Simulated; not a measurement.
# H4PtNa2, PBE0: a self-consistent calculation at fixed positions

Program: an electronic-structure code (development build), plane waves with its own PAW datasets. The cell is strained, with displaced atoms. It was generated, and needn't be a real material.

## Input

Lengths are in Å, energies in eV and positions fractional. Keys for the starting density, mixing and convergence are left out.

```yaml
crystal:
  lattice:
    - [-2.43218, 2.505908, 3.400321]
    - [2.497782, -2.465042, 3.419491]
    - [2.502782, 2.535644, -3.368649]
  atoms:
    - { symbol: H, position: [0.224132, 0.213059, 0.437624] }
    - { symbol: H, position: [0.229632, 0.803709, 0.010316] }
    - { symbol: H, position: [0.78065, 0.792726, 0.5868] }
    - { symbol: H, position: [0.799624, 0.222965, 0.01596] }
    - { symbol: Pt, position: [0.017896, 0.993924, 0.01334] }
    - { symbol: Na, position: [0.728785, 0.244943, 0.493132] }
    - { symbol: Na, position: [0.263061, 0.760506, 0.503244] }
kpoints:
  mp_grid: { grid: [3, 3, 3], shift: [0, 0, 0] }
magnetization:
  spin_polarized: false
scf:
  occupations: { method: fermi_dirac }
hamiltonian:
  pseudopotentials: { kind: paw }
  xc: pbe0
basis:
  ecutwfc: 420
```

## Result

The hybrid ran on the mesh above. Its free energy and density were then corrected to a 5×5×5 mesh, by adding the change that a PBE run showed between the two meshes.

- Free energy: -15561.4274 eV per cell, -2223.0611 eV per atom (its zero depends on the PAW datasets)
- Valence electrons: 40
- k-points at the start of the run: 14
- Spin: not polarised

Electrons near each atom are the smooth valence density's integral over a sphere (radii in Å: H 0.66, Pt 1.40, Na 1.40). The spheres may overlap, only waves up to 11 Å⁻¹ are summed, and the values aren't ionic charges.

| Atom | Electrons |
|---|---|
| H 1 | 0.80 |
| H 2 | 0.93 |
| H 3 | 0.79 |
| H 4 | 0.77 |
| Pt 5 | 17.90 |
| Na 6 | 8.31 |
| Na 7 | 8.30 |

Long-wave Fourier components of the smooth valence density, as its integral over the cell times exp(-iG·r), in electrons:

| h k l | d, Å | Re | Im |
|---|---|---|---|
| 1 0 0 | 4.076 | 12.6 | -1.61 |
| 0 1 0 | 4.069 | 15.2 | 0.46 |
| 0 1 -1 | 4.030 | 14.0 | 1.68 |
| 1 0 -1 | 3.994 | 15.4 | -0.35 |
| 0 0 1 | 3.600 | -1.55 | -1.25 |
| 1 -1 0 | 3.500 | -1.78 | -2.49 |
| 1 1 -1 | 3.409 | 1.42 | 0.09 |
| 1 -1 1 | 2.520 | 18.7 | -1.24 |
| 1 1 0 | 2.504 | 21.0 | -0.73 |
| 1 -1 -1 | 2.499 | 19.0 | -0.37 |
| 0 2 -1 | 2.449 | 20.7 | 0.97 |
| 1 1 -2 | 2.448 | 20.8 | 0.50 |
| 2 0 -1 | 2.436 | 20.4 | -0.60 |
| 1 0 1 | 2.172 | 8.26 | -1.37 |

This state isn't known to be the ground state.
